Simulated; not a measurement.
# Cl2Gd2CMn2Fe4Si2, r2SCAN: a self-consistent calculation at fixed positions

Program: an electronic-structure code (development build), plane waves with its own PAW datasets. The cell is a stack of two films. It was generated, and needn't be a real material.

## Input

Lengths are in Å, energies in eV and positions fractional. Keys for the starting density, mixing and convergence are left out.

```yaml
crystal:
  lattice:
    - [3.707592, 0.051147, -0.103382]
    - [1.89809, 3.297747, -0.080337]
    - [-0.446312, -0.142799, 17.336977]
  atoms:
    - { symbol: Cl, position: [0.677788, 0.306329, 0.454659] }
    - { symbol: Cl, position: [0.030194, 0.60311, 0.08384] }
    - { symbol: Gd, position: [0.644388, 0.294002, 0.198235] }
    - { symbol: Gd, position: [0.992585, 0.679457, 0.347251] }
    - { symbol: C, position: [0.310909, 0.888043, 0.259843] }
    - { symbol: Mn, position: [0.636977, 0.746547, 0.733671] }
    - { symbol: Mn, position: [0.930549, 0.195247, 0.940889] }
    - { symbol: Fe, position: [0.704018, 0.768127, 0.579683] }
    - { symbol: Fe, position: [0.96339, 0.138427, 0.787846] }
    - { symbol: Fe, position: [0.332614, 0.440597, 0.685198] }
    - { symbol: Fe, position: [0.672811, 0.840396, 0.882914] }
    - { symbol: Si, position: [0.961613, 0.157897, 0.646056] }
    - { symbol: Si, position: [0.29912, 0.469228, 0.837769] }
kpoints:
  mp_grid: { grid: [6, 6, 1], shift: [0.5, 0.0, 0.5] }
magnetization:
  spin_polarized: false
scf:
  occupations: { method: gaussian, width: 0.02 }
  lower_state_search: standard
hamiltonian:
  pseudopotentials: { kind: paw }
  xc: r2scan
total_charge: -1
basis:
  ecutwfc: 500
```

## Result

- Free energy: -48110.8227 eV per cell, -3700.8325 eV per atom (its zero depends on the PAW datasets)
- Energy extrapolated to zero smearing: -48110.8193 eV per cell
- Valence electrons: 157
- k-points at the start of the run: 18
- Spin: not polarised

Electrons near each atom are the smooth valence density's integral over a sphere (radii in Å: Cl 1.28, Gd 1.40, C 1.06, Mn 1.40, Fe 1.40, Si 1.40). The spheres may overlap, only waves up to 11 Å⁻¹ are summed, and the values aren't ionic charges.

| Atom | Electrons |
|---|---|
| Cl 1 | 6.30 |
| Cl 2 | 6.27 |
| Gd 3 | 16.10 |
| Gd 4 | 16.01 |
| C 5 | 3.79 |
| Mn 6 | 15.47 |
| Mn 7 | 14.47 |
| Fe 8 | 15.58 |
| Fe 9 | 16.62 |
| Fe 10 | 16.69 |
| Fe 11 | 16.51 |
| Si 12 | 4.22 |
| Si 13 | 4.22 |

Long-wave Fourier components of the smooth valence density, as its integral over the cell times exp(-iG·r), in electrons:

| h k l | d, Å | Re | Im |
|---|---|---|---|
| 0 0 1 | 17.316 | 1.91 | 34.1 |
| 0 0 2 | 8.658 | -34.5 | 8.58 |
| 0 0 3 | 5.772 | 3.29 | 8.89 |
| 0 0 4 | 4.329 | -6.79 | 13.3 |
| 0 0 5 | 3.463 | -2.70 | 21.1 |
| 0 1 0 | 3.271 | -3.17 | 7.67 |
| 1 1 0 | 3.260 | -4.40 | 4.04 |
| 1 1 -1 | 3.236 | -6.45 | 2.29 |
| 0 1 -1 | 3.224 | 17.9 | -26.7 |
| 0 1 1 | 3.205 | 6.96 | -7.63 |
| 1 0 0 | 3.186 | 5.61 | 35.5 |
| 1 1 1 | 3.172 | 27.6 | -24.2 |
| 1 0 -1 | 3.155 | 16.9 | 9.23 |
| 1 0 1 | 3.112 | 0.91 | -1.30 |

This state isn't known to be the ground state.
